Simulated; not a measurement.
# Yb3Pd3Tl3, RPBE: a self-consistent calculation at fixed positions

Program: an electronic-structure code (development build), plane waves with its own PAW datasets. The cell is strained, with displaced atoms. It was generated, and needn't be a real material.

## Input

Lengths are in Å, energies in eV and positions fractional. Keys for the starting density, mixing and convergence are left out.

```yaml
crystal:
  lattice:
    - [4.215888, 6.611917, -0.058472]
    - [-3.94921, 6.457951, 0.062801]
    - [-0.061257, 0.001262, 3.727799]
  atoms:
    - { symbol: Yb, position: [0.588903, 0.40538, 0.497792] }
    - { symbol: Yb, position: [0.416267, 0.001845, 0.507395] }
    - { symbol: Yb, position: [0.995214, 0.589189, 0.498552] }
    - { symbol: Pd, position: [0.992999, 0.999677, 0.520211] }
    - { symbol: Pd, position: [0.327309, 0.33168, 0.00826] }
    - { symbol: Pd, position: [0.665581, 0.684584, 0.011874] }
    - { symbol: Tl, position: [0.234315, 0.768284, 0.975231] }
    - { symbol: Tl, position: [0.760182, 0.995992, 0.002842] }
    - { symbol: Tl, position: [0.997182, 0.244812, 0.003347] }
kpoints:
  mp_grid: { grid: [3, 3, 5], shift: [0.0, 0.5, 0.0] }
magnetization:
  spin_polarized: false
scf:
  occupations: { method: fermi_dirac }
  lower_state_search: "off"
hamiltonian:
  pseudopotentials: { kind: paw }
  xc: rpbe
basis:
  ecutwfc: 420
```

## Result

- Free energy: -96744.2287 eV per cell, -10749.3587 eV per atom (its zero depends on the PAW datasets)
- Energy extrapolated to zero smearing: -96744.0311 eV per cell
- Valence electrons: 165
- k-points at the start of the run: 23
- Spin: not polarised

Electrons near each atom are the smooth valence density's integral over a sphere (radii in Å: Yb 1.40, Pd 1.40, Tl 1.40). The spheres may overlap, only waves up to 11 Å⁻¹ are summed, and the values aren't ionic charges.

| Atom | Electrons |
|---|---|
| Yb 1 | 22.00 |
| Yb 2 | 22.05 |
| Yb 3 | 22.04 |
| Pd 4 | 17.63 |
| Pd 5 | 17.29 |
| Pd 6 | 17.31 |
| Tl 7 | 11.46 |
| Tl 8 | 11.52 |
| Tl 9 | 11.48 |

Long-wave Fourier components of the smooth valence density, as its integral over the cell times exp(-iG·r), in electrons:

| h k l | d, Å | Re | Im |
|---|---|---|---|
| 1 0 0 | 7.044 | -2.03 | 1.88 |
| 0 1 0 | 6.800 | -0.04 | 0.12 |
| 1 1 0 | 6.531 | -5.96 | 2.19 |
| 1 -1 0 | 4.079 | 9.90 | -19.0 |
| 2 1 0 | 3.905 | 10.8 | 19.0 |
| 1 2 0 | 3.780 | 10.6 | -21.3 |
| 0 0 1 | 3.727 | -16.2 | 1.42 |
| 2 0 0 | 3.522 | 26.0 | 0.81 |
| 0 2 0 | 3.400 | 21.6 | 3.38 |
| 1 0 -1 | 3.330 | -5.54 | -3.30 |
| 0 1 1 | 3.306 | -4.29 | 4.71 |
| 2 2 0 | 3.266 | 30.4 | 2.22 |
| 1 0 1 | 3.259 | -1.48 | 0.08 |
| 1 1 1 | 3.239 | -5.45 | 1.69 |

This state isn't known to be the ground state.
